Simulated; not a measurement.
# Pb4Se4, PBE: a self-consistent calculation at fixed positions

Program: an electronic-structure code (development build), plane waves with its own PAW datasets. The cell is strained, with displaced atoms. It was generated, and needn't be a real material.

## Input

Lengths are in Å, energies in eV and positions fractional. Keys for the starting density, mixing and convergence are left out.

```yaml
crystal:
  lattice:
    - [-3.076873, 6.139691, 3.147672]
    - [2.913667, -3.075631, 6.143709]
    - [3.007768, 3.062181, -0.053776]
  atoms:
    - { symbol: Pb, position: [0.999397, 0.986499, 0.987299] }
    - { symbol: Pb, position: [0.985437, 0.480747, 0.482029] }
    - { symbol: Pb, position: [0.498188, 0.756483, 0.767089] }
    - { symbol: Pb, position: [0.521721, 0.25, 0.249259] }
    - { symbol: Se, position: [0.232031, 0.354471, 0.869059] }
    - { symbol: Se, position: [0.264188, 0.872141, 0.349921] }
    - { symbol: Se, position: [0.739512, 0.141381, 0.641351] }
    - { symbol: Se, position: [0.767518, 0.621116, 0.120555] }
kpoints:
  mp_grid: { grid: [3, 3, 5], shift: [0.0, 0.5, 0.0] }
magnetization:
  spin_polarized: false
scf:
  occupations: { method: fermi_dirac }
  lower_state_search: "off"
hamiltonian:
  pseudopotentials: { kind: paw }
  xc: pbe
basis:
  ecutwfc: 420
```

## Result

- Free energy: -69505.9395 eV per cell, -8688.2424 eV per atom (its zero depends on the PAW datasets)
- Energy extrapolated to zero smearing: -69505.9366 eV per cell
- Valence electrons: 120
- k-points at the start of the run: 23
- Spin: not polarised

Electrons near each atom are the smooth valence density's integral over a sphere (radii in Å: Pb 1.40, Se 1.40). The spheres may overlap, only waves up to 11 Å⁻¹ are summed, and the values aren't ionic charges.

| Atom | Electrons |
|---|---|
| Pb 1 | 11.86 |
| Pb 2 | 11.91 |
| Pb 3 | 11.86 |
| Pb 4 | 11.91 |
| Se 5 | 14.96 |
| Se 6 | 14.98 |
| Se 7 | 15.04 |
| Se 8 | 15.00 |

Long-wave Fourier components of the smooth valence density, as its integral over the cell times exp(-iG·r), in electrons:

| h k l | d, Å | Re | Im |
|---|---|---|---|
| 0 1 0 | 7.377 | 0.34 | -2.84 |
| 1 0 0 | 7.152 | 1.08 | 2.65 |
| 1 -1 0 | 5.564 | -5.94 | -2.61 |
| 1 1 0 | 4.792 | -1.95 | -4.11 |
| 1 0 1 | 4.111 | 1.56 | -0.78 |
| 0 0 1 | 4.109 | 3.52 | -0.23 |
| 1 -1 1 | 3.705 | -1.31 | 2.45 |
| 0 2 0 | 3.688 | -5.85 | 4.19 |
| 0 1 1 | 3.611 | 5.73 | 4.77 |
| 2 0 0 | 3.576 | -13.1 | -0.01 |
| 0 1 -1 | 3.569 | -13.3 | 1.27 |
| 1 -2 0 | 3.496 | -13.0 | -1.16 |
| 1 1 1 | 3.486 | -13.6 | -0.09 |
| 2 -1 0 | 3.423 | 9.27 | -3.09 |

This state isn't known to be the ground state.
